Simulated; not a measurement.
# Pb8La4Cu4, LDA: a self-consistent calculation at fixed positions

Program: an electronic-structure code (development build), plane waves with its own PAW datasets. The cell is a known structure type with other elements put in, then strained and with its atoms displaced. It was generated, and needn't be a real material.

## Input

Lengths are in Å, energies in eV and positions fractional. Keys for the starting density, mixing and convergence are left out.

```yaml
crystal:
  lattice:
    - [7.054441, -0.031569, -0.052384]
    - [-0.035124, 8.01015, 0.104782]
    - [-1.037954, 0.103109, 7.105352]
  atoms:
    - { symbol: Pb, position: [0.586824, 0.259616, 0.016478] }
    - { symbol: Pb, position: [0.409743, 0.780732, 0.50001] }
    - { symbol: Pb, position: [0.409712, 0.723624, 0.984969] }
    - { symbol: Pb, position: [0.590276, 0.215667, 0.500142] }
    - { symbol: La, position: [0.30944, 0.054975, 0.205169] }
    - { symbol: La, position: [0.685055, 0.549118, 0.307332] }
    - { symbol: La, position: [0.702626, 0.946909, 0.798334] }
    - { symbol: La, position: [0.311191, 0.450526, 0.705276] }
    - { symbol: Pb, position: [0.106313, 0.386167, 0.278887] }
    - { symbol: Pb, position: [0.895545, 0.883103, 0.218067] }
    - { symbol: Pb, position: [0.900795, 0.610221, 0.722109] }
    - { symbol: Pb, position: [0.097769, 0.120891, 0.790098] }
    - { symbol: Cu, position: [0.080131, 0.664101, 0.056136] }
    - { symbol: Cu, position: [0.948035, 0.167865, 0.460064] }
    - { symbol: Cu, position: [0.916357, 0.330786, 0.950709] }
    - { symbol: Cu, position: [0.06563, 0.832355, 0.561409] }
kpoints:
  mp_grid: { grid: [3, 3, 3], shift: [0.0, 0.5, 0.0] }
magnetization:
  spin_polarized: false
scf:
  occupations: { method: gaussian, width: 0.0176 }
  lower_state_search: "off"
hamiltonian:
  pseudopotentials: { kind: paw }
  xc: lda
basis:
  ecutwfc: 420
```

## Result

- Free energy: -143345.4459 eV per cell, -8959.0904 eV per atom (its zero depends on the PAW datasets)
- Energy extrapolated to zero smearing: -143345.4453 eV per cell
- Valence electrons: 232
- k-points at the start of the run: 14
- Spin: not polarised

Electrons near each atom are the smooth valence density's integral over a sphere (radii in Å: Pb 1.40, La 1.40, Cu 1.40). The spheres may overlap, only waves up to 11 Å⁻¹ are summed, and the values aren't ionic charges.

| Atom | Electrons |
|---|---|
| Pb 1 | 12.28 |
| Pb 2 | 12.26 |
| Pb 3 | 12.26 |
| Pb 4 | 12.27 |
| La 5 | 8.38 |
| La 6 | 8.32 |
| La 7 | 8.36 |
| La 8 | 8.33 |
| Pb 9 | 12.26 |
| Pb 10 | 12.22 |
| Pb 11 | 12.27 |
| Pb 12 | 12.28 |
| Cu 13 | 18.63 |
| Cu 14 | 18.64 |
| Cu 15 | 18.65 |
| Cu 16 | 18.62 |

Long-wave Fourier components of the smooth valence density, as its integral over the cell times exp(-iG·r), in electrons:

| h k l | d, Å | Re | Im |
|---|---|---|---|
| 0 1 0 | 8.008 | 1.19 | -0.98 |
| 0 0 1 | 7.096 | 0.49 | 1.52 |
| 1 0 0 | 6.973 | 49.9 | -1.21 |
| 1 0 -1 | 5.400 | 0.34 | -1.60 |
| 0 1 1 | 5.383 | -25.9 | 0.34 |
| 1 -1 0 | 5.271 | -22.7 | 1.52 |
| 1 1 0 | 5.246 | 21.9 | 0.51 |
| 0 1 -1 | 5.241 | -22.4 | -1.34 |
| 1 0 1 | 4.634 | -2.03 | 3.15 |
| 1 -1 -1 | 4.528 | -21.6 | 0.42 |
| 1 1 -1 | 4.428 | -19.6 | -0.59 |
| 1 1 1 | 4.036 | -14.5 | 4.73 |
| 0 2 0 | 4.004 | -45.5 | -2.95 |
| 1 -1 1 | 3.986 | -23.7 | 0.66 |

This state isn't known to be the ground state.
